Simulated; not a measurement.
# Be5Au, r2SCAN: a self-consistent calculation at fixed positions

Program: an electronic-structure code (development build), plane waves with its own PAW datasets. The cell is strained, with displaced atoms. It was generated, and needn't be a real material.

## Input

Lengths are in Å, energies in eV and positions fractional. Keys for the starting density, mixing and convergence are left out.

```yaml
crystal:
  lattice:
    - [-0.001869, 3.054178, 3.044219]
    - [3.057944, -0.007396, 3.049747]
    - [3.065032, 3.066794, -0.014484]
  atoms:
    - { symbol: Be, position: [0.61898, 0.631085, 0.625137] }
    - { symbol: Be, position: [0.140638, 0.622294, 0.620466] }
    - { symbol: Be, position: [0.621561, 0.627167, 0.136125] }
    - { symbol: Be, position: [0.632174, 0.133073, 0.620845] }
    - { symbol: Au, position: [0.98785, 0.981162, 0.011708] }
    - { symbol: Be, position: [0.243809, 0.250388, 0.24569] }
kpoints:
  mp_grid: { grid: [5, 5, 5], shift: [0.0, 0.0, 0.0] }
magnetization:
  spin_polarized: false
scf:
  occupations: { method: fermi_dirac }
  lower_state_search: "off"
hamiltonian:
  pseudopotentials: { kind: paw }
  xc: r2scan
basis:
  ecutwfc: 500
```

## Result

- Free energy: -13630.6522 eV per cell, -2271.7754 eV per atom (its zero depends on the PAW datasets)
- Energy extrapolated to zero smearing: -13630.6319 eV per cell
- Valence electrons: 29
- k-points at the start of the run: 63
- Spin: not polarised

Electrons near each atom are the smooth valence density's integral over a sphere (radii in Å: Be 1.31, Au 1.40). The spheres may overlap, only waves up to 11 Å⁻¹ are summed, and the values aren't ionic charges.

| Atom | Electrons |
|---|---|
| Be 1 | 2.40 |
| Be 2 | 2.39 |
| Be 3 | 2.40 |
| Be 4 | 2.38 |
| Au 5 | 18.16 |
| Be 6 | 1.85 |

Long-wave Fourier components of the smooth valence density, as its integral over the cell times exp(-iG·r), in electrons:

| h k l | d, Å | Re | Im |
|---|---|---|---|
| 0 0 1 | 3.547 | 11.9 | -0.59 |
| 0 1 0 | 3.536 | 11.9 | 2.03 |
| 1 0 0 | 3.527 | 11.9 | 1.41 |
| 1 1 1 | 3.525 | 11.7 | 1.27 |
| 1 0 1 | 3.064 | 11.4 | -0.01 |
| 0 1 1 | 3.062 | 11.4 | 0.52 |
| 1 1 0 | 3.054 | 11.2 | 2.27 |
| 0 1 -1 | 2.170 | 8.00 | 1.51 |
| 1 1 2 | 2.168 | 8.13 | 0.40 |
| 1 0 -1 | 2.166 | 8.03 | 1.20 |
| 1 -1 0 | 2.164 | 8.11 | -0.29 |
| 1 2 1 | 2.159 | 7.86 | 1.89 |
| 2 1 1 | 2.156 | 7.91 | 1.56 |
| 1 0 2 | 1.852 | 5.97 | -0.53 |

This state isn't known to be the ground state.
